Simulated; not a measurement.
# Ti3Se3, a composed functional: a self-consistent calculation at fixed positions

Program: an electronic-structure code (development build), plane waves with its own PAW datasets. The cell is a slab in vacuum. It was generated, and needn't be a real material.

## Input

Lengths are in Å, energies in eV and positions fractional. Keys for the starting density, mixing and convergence are left out.

```yaml
crystal:
  lattice:
    - [9.484115, 0.0, 0.0]
    - [0.731322, -3.552239, 0.0]
    - [0.0, 0.0, 14.193462]
  atoms:
    - { symbol: Ti, position: [0.476398, 0.202014, 0.133461] }
    - { symbol: Ti, position: [0.119099, 0.378554, 0.104936] }
    - { symbol: Ti, position: [0.821449, 0.038078, 0.157099] }
    - { symbol: Se, position: [0.973256, 0.950385, 0.018521] }
    - { symbol: Se, position: [0.673154, 0.637194, 0.085271] }
    - { symbol: Se, position: [0.292645, 0.80934, 0.194559] }
kpoints:
  mp_grid: { grid: [2, 5, 1], shift: [0.5, 0.5, 0.0] }
magnetization:
  spin_polarized: false
scf:
  occupations: { method: fermi_dirac }
  lower_state_search: "off"
hamiltonian:
  pseudopotentials: { kind: paw }
  xc:
    exchange: { pbe: { weight: 1.0, kappa: 0.996, mu: 0.2409 } }
    correlation: lda
basis:
  ecutwfc: 420
```

## Result

- Free energy: -24158.7141 eV per cell, -4026.4524 eV per atom (its zero depends on the PAW datasets)
- Energy extrapolated to zero smearing: -24158.5243 eV per cell
- Valence electrons: 84
- k-points at the start of the run: 5
- Spin: not polarised

Electrons near each atom are the smooth valence density's integral over a sphere (radii in Å: Ti 1.40, Se 1.40). The spheres may overlap, only waves up to 11 Å⁻¹ are summed, and the values aren't ionic charges.

| Atom | Electrons |
|---|---|
| Ti 1 | 10.69 |
| Ti 2 | 10.68 |
| Ti 3 | 10.84 |
| Se 4 | 15.16 |
| Se 5 | 15.22 |
| Se 6 | 15.11 |

Long-wave Fourier components of the smooth valence density, as its integral over the cell times exp(-iG·r), in electrons:

| h k l | d, Å | Re | Im |
|---|---|---|---|
| 0 0 1 | 14.194 | 57.8 | -50.0 |
| 1 0 0 | 9.289 | 5.97 | 2.14 |
| 1 0 1 | 7.773 | 4.97 | 12.3 |
| 1 0 -1 | 7.773 | 13.3 | 2.79 |
| 0 0 2 | 7.097 | 7.49 | -56.8 |
| 1 0 2 | 5.639 | 17.7 | 17.4 |
| 1 0 -2 | 5.639 | 11.4 | 10.1 |
| 0 0 3 | 4.731 | -20.4 | -27.4 |
| 2 0 0 | 4.645 | -2.62 | 0.97 |
| 2 0 1 | 4.414 | 8.96 | 6.71 |
| 2 0 -1 | 4.414 | 1.65 | -15.0 |
| 1 0 3 | 4.216 | 29.6 | 6.16 |
| 1 0 -3 | 4.216 | 2.31 | 9.56 |
| 2 0 2 | 3.886 | 14.2 | -4.20 |

This state isn't known to be the ground state.
